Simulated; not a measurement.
# Nd4Ga4, r2SCAN: a self-consistent calculation at fixed positions

Program: an electronic-structure code (development build), plane waves with its own PAW datasets. The cell is a known structure type with other elements put in, at an estimated volume. It was generated, and needn't be a real material.

## Input

Lengths are in Å, energies in eV and positions fractional. Keys for the starting density, mixing and convergence are left out.

```yaml
crystal:
  lattice:
    - [5.915141, 0.0, 0.0]
    - [0.0, 7.913635, 0.0]
    - [0.0, 0.0, 4.167714]
  atoms:
    - { symbol: Nd, position: [0.13, 0.18, 0.25] }
    - { symbol: Nd, position: [0.87, 0.82, 0.75] }
    - { symbol: Nd, position: [0.63, 0.32, 0.75] }
    - { symbol: Nd, position: [0.37, 0.68, 0.25] }
    - { symbol: Ga, position: [0.61, 0.03, 0.25] }
    - { symbol: Ga, position: [0.39, 0.97, 0.75] }
    - { symbol: Ga, position: [0.11, 0.47, 0.75] }
    - { symbol: Ga, position: [0.89, 0.53, 0.25] }
kpoints:
  mp_grid: { grid: [3, 3, 4], shift: [0.5, 0.5, 0.0] }
magnetization:
  spin_polarized: false
scf:
  occupations: { method: fermi_dirac }
  lower_state_search: standard
hamiltonian:
  pseudopotentials: { kind: paw }
  xc: r2scan
basis:
  ecutwfc: 500
```

## Result

- Free energy: -44535.3835 eV per cell, -5566.9229 eV per atom (its zero depends on the PAW datasets)
- Energy extrapolated to zero smearing: -44534.6965 eV per cell
- Valence electrons: 108
- k-points at the start of the run: 19 (the crystal's symmetry wasn't imposed)
- Spin: not polarised

Electrons near each atom are the smooth valence density's integral over a sphere (radii in Å: Nd 1.40, Ga 1.40). The spheres may overlap, only waves up to 11 Å⁻¹ are summed, and the values aren't ionic charges.

| Atom | Electrons |
|---|---|
| Nd 1 | 11.54 |
| Nd 2 | 11.54 |
| Nd 3 | 11.54 |
| Nd 4 | 11.54 |
| Ga 5 | 12.31 |
| Ga 6 | 12.31 |
| Ga 7 | 12.31 |
| Ga 8 | 12.31 |

Long-wave Fourier components of the smooth valence density, as the integral over the cell of the density times exp(-iG·r), in electrons:

| h k l | d, Å | Re | Im |
|---|---|---|---|
| 1 1 0 | 4.738 | -22.1 | 0.00 |
| 1 -1 0 | 4.738 | -22.1 | 0.00 |
| 0 2 0 | 3.957 | 16.5 | 0.00 |
| 1 0 1 | 3.407 | 3.20 | 0.01 |
| 1 0 -1 | 3.407 | -3.20 | 0.01 |
| 1 2 0 | 3.289 | -7.46 | 0.00 |
| 1 -2 0 | 3.289 | 7.46 | 0.00 |
| 1 1 1 | 3.129 | -11.6 | -0.01 |
| 1 1 -1 | 3.129 | 11.6 | -0.01 |
| 1 -1 1 | 3.129 | 11.6 | 0.01 |
| 1 -1 -1 | 3.129 | -11.6 | 0.01 |
| 2 0 0 | 2.958 | 4.90 | 0.00 |
| 0 2 1 | 2.870 | -32.1 | 0.01 |
| 0 2 -1 | 2.870 | 32.1 | 0.01 |

This state isn't known to be the ground state. Spin polarisation was switched off, and a magnetic state may lie much lower.
